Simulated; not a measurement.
# TbO2, PBE +U with spin-orbit coupling: a self-consistent calculation at fixed positions

Program: an electronic-structure code (development build), plane waves with its own PAW datasets. The cell is a known structure type with other elements put in, at an estimated volume. It was generated, and needn't be a real material.

## Input

Lengths are in Å, energies in eV and positions fractional. Keys for the starting density, mixing and convergence are left out.

```yaml
crystal:
  lattice:
    - [0.0, 2.61629632, 2.61629632]
    - [2.61629632, 0.0, 2.61629632]
    - [2.61629632, 2.61629632, 0.0]
  atoms:
    - { symbol: Tb, position: [0.0, 0.0, 0.0] }
    - { symbol: O, position: [0.25, 0.25, 0.25] }
    - { symbol: O, position: [0.75, 0.75, 0.75] }
kpoints:
  mp_grid: { grid: [6, 6, 6], shift: [0.0, 0.0, 0.0] }
magnetization:
  noncollinear: true
  spin_orbit: true
scf:
  occupations: { method: fermi_dirac, width: 0.0482 }
hamiltonian:
  pseudopotentials: { kind: paw_fr }
  xc: pbe
  hubbard:
    projectors: all-electron-ortho-atomic
    sites: [{ species: Tb, l: f, u: 3.54, j: 0.89 }]
basis:
  ecutwfc: 420
```

## Result

- Free energy: -11089.7005 eV per cell, -3696.5668 eV per atom (its zero depends on the PAW datasets)
- Energy extrapolated to zero smearing: -11089.6809 eV per cell
- Valence electrons: 31
- k-points at the start of the run: 112 (the crystal's symmetry wasn't imposed)
- Spin: spinor wavefunctions, with every site's spin moment under 0.01 μB

Electrons near each atom are the smooth valence density's integral over a sphere (radii in Å: Tb 1.40, O 0.95). The spheres may overlap, only waves up to 11 Å⁻¹ are summed, and the values aren't ionic charges.

| Atom | Electrons |
|---|---|
| Tb 1 | 17.05 |
| O 2 | 5.68 |
| O 3 | 5.68 |

Eigenvalues of the Hubbard occupation matrices (spin and orbital together):

- Tb 1 4f: 0.03 0.03 0.03 0.03 0.05 0.05 0.92 0.92 0.99 0.99 0.99 0.99 1.00 1.00

Long-wave Fourier components of the smooth valence density, as its integral over the cell times exp(-iG·r), in electrons:

| h k l | d, Å | Re | Im |
|---|---|---|---|
| 0 0 1 | 3.021 | 11.6 | 0.00 |
| 0 1 0 | 3.021 | 11.6 | 0.00 |
| 1 0 0 | 3.021 | 11.6 | 0.00 |
| 1 1 1 | 3.021 | 11.6 | 0.00 |
| 0 1 1 | 2.616 | 2.08 | 0.00 |
| 1 0 1 | 2.616 | 2.08 | 0.00 |
| 1 1 0 | 2.616 | 2.08 | 0.00 |
| 0 1 -1 | 1.850 | 12.1 | 0.00 |
| 1 0 -1 | 1.850 | 12.1 | 0.00 |
| 1 1 2 | 1.850 | 12.1 | 0.00 |
| 1 2 1 | 1.850 | 12.1 | 0.00 |
| 1 -1 0 | 1.850 | 12.1 | 0.00 |
| 2 1 1 | 1.850 | 12.1 | 0.00 |
| 0 1 2 | 1.578 | 5.06 | 0.00 |

A later search on this cell and these settings reached a state 1082 meV per atom lower, so the state above isn't the ground state. An open f shell has many self-consistent states, and a run often ends in a higher one.
